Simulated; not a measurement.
# K2NaSe6V, B3LYP5: a self-consistent calculation at fixed positions

Program: an electronic-structure code (development build), plane waves with its own PAW datasets. The cell is a known structure type with other elements put in, at an estimated volume. It was generated, and needn't be a real material.

## Input

Lengths are in Å, energies in eV and positions fractional. Keys for the starting density, mixing and convergence are left out.

```yaml
crystal:
  lattice:
    - [0.0, 4.89709, 4.89709]
    - [4.89709, 0.0, 4.89709]
    - [4.89709, 4.89709, 0.0]
  atoms:
    - { symbol: K, position: [0.25, 0.25, 0.25] }
    - { symbol: K, position: [0.75, 0.75, 0.75] }
    - { symbol: Na, position: [0.5, 0.5, 0.5] }
    - { symbol: Se, position: [0.76, 0.24, 0.24] }
    - { symbol: Se, position: [0.24, 0.76, 0.24] }
    - { symbol: Se, position: [0.24, 0.76, 0.76] }
    - { symbol: Se, position: [0.76, 0.24, 0.76] }
    - { symbol: Se, position: [0.24, 0.24, 0.76] }
    - { symbol: Se, position: [0.76, 0.76, 0.24] }
    - { symbol: V, position: [0.0, 0.0, 0.0] }
kpoints:
  mp_grid: { grid: [2, 2, 2], shift: [0, 0, 0] }
magnetization:
  spin_polarized: false
scf:
  occupations: { method: fermi_dirac, width: 0.0192 }
hamiltonian:
  pseudopotentials: { kind: paw }
  xc: b3lyp5
basis:
  ecutwfc: 420
```

## Result

The hybrid ran on the mesh above. Its free energy and density were then corrected to a 3×3×3 mesh, by adding the change that a BLYP run showed between the two meshes.

- Free energy: -40343.8331 eV per cell, -4034.3833 eV per atom (its zero depends on the PAW datasets)
- Valence electrons: 136
- k-points at the start of the run: 3
- Spin: not polarised

Electrons near each atom are the smooth valence density's integral over a sphere (radii in Å: K 1.40, Na 1.40, Se 1.40, V 1.40). The spheres may overlap, only waves up to 11 Å⁻¹ are summed, and the values aren't ionic charges.

| Atom | Electrons |
|---|---|
| K 1 | 7.83 |
| K 2 | 7.83 |
| Na 3 | 8.87 |
| Se 4 | 15.01 |
| Se 5 | 15.01 |
| Se 6 | 15.01 |
| Se 7 | 15.01 |
| Se 8 | 15.01 |
| Se 9 | 15.01 |
| V 10 | 12.72 |

Long-wave Fourier components of the smooth valence density, as its integral over the cell times exp(-iG·r), in electrons:

| h k l | d, Å | Re | Im |
|---|---|---|---|
| 1 1 1 | 5.655 | 8.42 | 0.00 |
| 0 0 1 | 5.655 | 8.42 | 0.00 |
| 0 1 0 | 5.655 | 8.42 | 0.00 |
| 1 0 0 | 5.655 | 8.42 | 0.00 |
| 0 1 1 | 4.897 | 32.1 | 0.00 |
| 1 0 1 | 4.897 | 32.1 | 0.00 |
| 1 1 0 | 4.897 | 32.1 | 0.00 |
| 1 1 2 | 3.463 | 3.96 | 0.00 |
| 1 2 1 | 3.463 | 3.96 | 0.00 |
| 1 -1 0 | 3.463 | 3.96 | 0.00 |
| 2 1 1 | 3.463 | 3.96 | 0.00 |
| 0 1 -1 | 3.463 | 3.96 | 0.00 |
| 1 0 -1 | 3.463 | 3.96 | 0.00 |
| 0 1 2 | 2.953 | 0.24 | 0.00 |

This state isn't known to be the ground state.
